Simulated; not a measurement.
# La2GeMgO6, a composed functional: a self-consistent calculation at fixed positions

Program: an electronic-structure code (development build), plane waves with its own PAW datasets. The cell is strained, with displaced atoms. It was generated, and needn't be a real material.

## Input

Lengths are in Å, energies in eV and positions fractional. Keys for the starting density, mixing and convergence are left out.

```yaml
crystal:
  lattice:
    - [2.812576, 1.615141, 4.438536]
    - [-2.780044, 1.565026, 4.436303]
    - [-0.027134, -3.245644, 4.46087]
  atoms:
    - { symbol: La, position: [0.750815, 0.7366, 0.745706] }
    - { symbol: Ge, position: [0.522036, 0.504497, 0.531961] }
    - { symbol: Mg, position: [0.981862, 0.990031, 0.039259] }
    - { symbol: O, position: [0.706413, 0.250869, 0.790762] }
    - { symbol: O, position: [0.767648, 0.717869, 0.293028] }
    - { symbol: O, position: [0.292195, 0.824568, 0.643836] }
    - { symbol: O, position: [0.224259, 0.295226, 0.751974] }
    - { symbol: O, position: [0.748389, 0.223195, 0.324469] }
    - { symbol: O, position: [0.276846, 0.751388, 0.214303] }
    - { symbol: La, position: [0.300252, 0.272057, 0.225191] }
kpoints:
  mp_grid: { grid: [4, 4, 4], shift: [0.0, 0.5, 0.5] }
magnetization:
  spin_polarized: false
scf:
  occupations: { method: fermi_dirac, width: 0.1372 }
  lower_state_search: "off"
hamiltonian:
  pseudopotentials: { kind: paw }
  xc: { exchange: r2scan, correlation: pbe }
basis:
  ecutwfc: 500
```

## Result

- Free energy: -22182.5772 eV per cell, -2218.2577 eV per atom (its zero depends on the PAW datasets)
- Energy extrapolated to zero smearing: -22182.5772 eV per cell
- Valence electrons: 82
- k-points at the start of the run: 32
- Spin: not polarised

Electrons near each atom are the smooth valence density's integral over a sphere (radii in Å: La 1.40, Ge 1.40, Mg 1.40, O 0.95). The spheres may overlap, only waves up to 11 Å⁻¹ are summed, and the values aren't ionic charges.

| Atom | Electrons |
|---|---|
| La 1 | 8.09 |
| Ge 2 | 14.82 |
| Mg 3 | 10.12 |
| O 4 | 5.89 |
| O 5 | 5.87 |
| O 6 | 5.82 |
| O 7 | 5.74 |
| O 8 | 5.78 |
| O 9 | 5.76 |
| La 10 | 8.14 |

Long-wave Fourier components of the smooth valence density, as its integral over the cell times exp(-iG·r), in electrons:

| h k l | d, Å | Re | Im |
|---|---|---|---|
| 1 0 0 | 4.576 | -7.49 | 2.80 |
| 0 0 1 | 4.560 | -6.88 | -0.20 |
| 0 1 0 | 4.511 | -3.78 | 0.48 |
| 1 1 1 | 4.445 | -0.43 | 3.24 |
| 0 1 1 | 3.945 | 17.0 | -6.27 |
| 1 0 1 | 3.908 | 15.5 | -5.68 |
| 1 1 0 | 3.896 | 16.2 | -0.28 |
| 1 0 -1 | 2.814 | 15.0 | 1.85 |
| 1 -1 0 | 2.796 | 13.9 | -1.74 |
| 0 1 -1 | 2.771 | 11.0 | 0.61 |
| 1 1 2 | 2.757 | 14.0 | -9.20 |
| 2 1 1 | 2.747 | 12.2 | -7.89 |
| 1 2 1 | 2.732 | 13.9 | 0.27 |
| 1 -1 -1 | 2.401 | -0.30 | 0.97 |

This state isn't known to be the ground state.
